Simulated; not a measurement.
# Si4Mo4Ce2C2, PBE: a self-consistent calculation at fixed positions

Program: an electronic-structure code (development build), plane waves with its own PAW datasets. The cell is a known structure type with other elements put in, at an estimated volume. It was generated, and needn't be a real material.

## Input

Lengths are in Å, energies in eV and positions fractional. Keys for the starting density, mixing and convergence are left out.

```yaml
crystal:
  lattice:
    - [4.25683197, 0.0, 0.0]
    - [0.0, 8.51366394, 0.0]
    - [0.0, 0.0, 5.46441051]
  atoms:
    - { symbol: Si, position: [0.5, 0.25, 0.2788] }
    - { symbol: Si, position: [0.5, 0.75, 0.2788] }
    - { symbol: Si, position: [0.5, 0.25, 0.7212] }
    - { symbol: Si, position: [0.5, 0.75, 0.7212] }
    - { symbol: Mo, position: [0.0, 0.25, 0.0] }
    - { symbol: Mo, position: [0.0, 0.75, 0.0] }
    - { symbol: Mo, position: [0.5, 0.0, 0.0] }
    - { symbol: Mo, position: [0.5, 0.5, 0.0] }
    - { symbol: Ce, position: [0.0, 0.0, 0.5] }
    - { symbol: Ce, position: [0.0, 0.5, 0.5] }
    - { symbol: C, position: [0.0, 0.0, 0.0] }
    - { symbol: C, position: [0.0, 0.5, 0.0] }
kpoints:
  mp_grid: { grid: [4, 2, 4], shift: [0.0, 0.0, 0.5] }
magnetization:
  spin_polarized: true
scf:
  occupations: { method: fermi_dirac }
hamiltonian:
  pseudopotentials: { kind: paw }
  xc: pbe
total_charge: 1
basis:
  ecutwfc: 420
```

## Result

- Free energy: -36041.0646 eV per cell, -3003.4221 eV per atom (its zero depends on the PAW datasets)
- Energy extrapolated to zero smearing: -36040.8756 eV per cell
- Valence electrons: 103
- k-points at the start of the run: 12
- Spin: collinear, with every site's spin moment under 0.01 μB

Electrons near each atom are the smooth valence density's integral over a sphere (radii in Å: Si 1.40, Mo 1.40, Ce 1.40, C 1.06). The spheres may overlap, only waves up to 11 Å⁻¹ are summed, and the values aren't ionic charges.

| Atom | Electrons |
|---|---|
| Si 1 | 3.53 |
| Si 2 | 3.53 |
| Si 3 | 3.53 |
| Si 4 | 3.53 |
| Mo 5 | 12.83 |
| Mo 6 | 12.83 |
| Mo 7 | 12.83 |
| Mo 8 | 12.83 |
| Ce 9 | 9.24 |
| Ce 10 | 9.24 |
| C 11 | 3.89 |
| C 12 | 3.89 |

Long-wave Fourier components of the smooth valence density, as its integral over the cell times exp(-iG·r), in electrons:

| h k l | d, Å | Re | Im |
|---|---|---|---|
| 0 0 1 | 5.464 | 33.4 | 0.00 |
| 0 2 0 | 4.257 | 11.9 | 0.00 |
| 1 0 0 | 4.257 | 11.9 | 0.00 |
| 0 2 1 | 3.358 | -4.64 | 0.00 |
| 0 2 -1 | 3.358 | -4.64 | 0.00 |
| 1 0 1 | 3.358 | -4.64 | 0.00 |
| 1 0 -1 | 3.358 | -4.64 | 0.00 |
| 1 2 0 | 3.010 | -12.8 | 0.00 |
| 1 -2 0 | 3.010 | -12.8 | 0.00 |
| 0 0 2 | 2.732 | 36.4 | 0.00 |
| 1 2 1 | 2.636 | -29.9 | 0.00 |
| 1 2 -1 | 2.636 | -29.9 | 0.00 |
| 1 -2 1 | 2.636 | -29.9 | 0.00 |
| 1 -2 -1 | 2.636 | -29.9 | 0.00 |

This state isn't known to be the ground state. An open f shell has many self-consistent states, and a run often ends in a higher one.
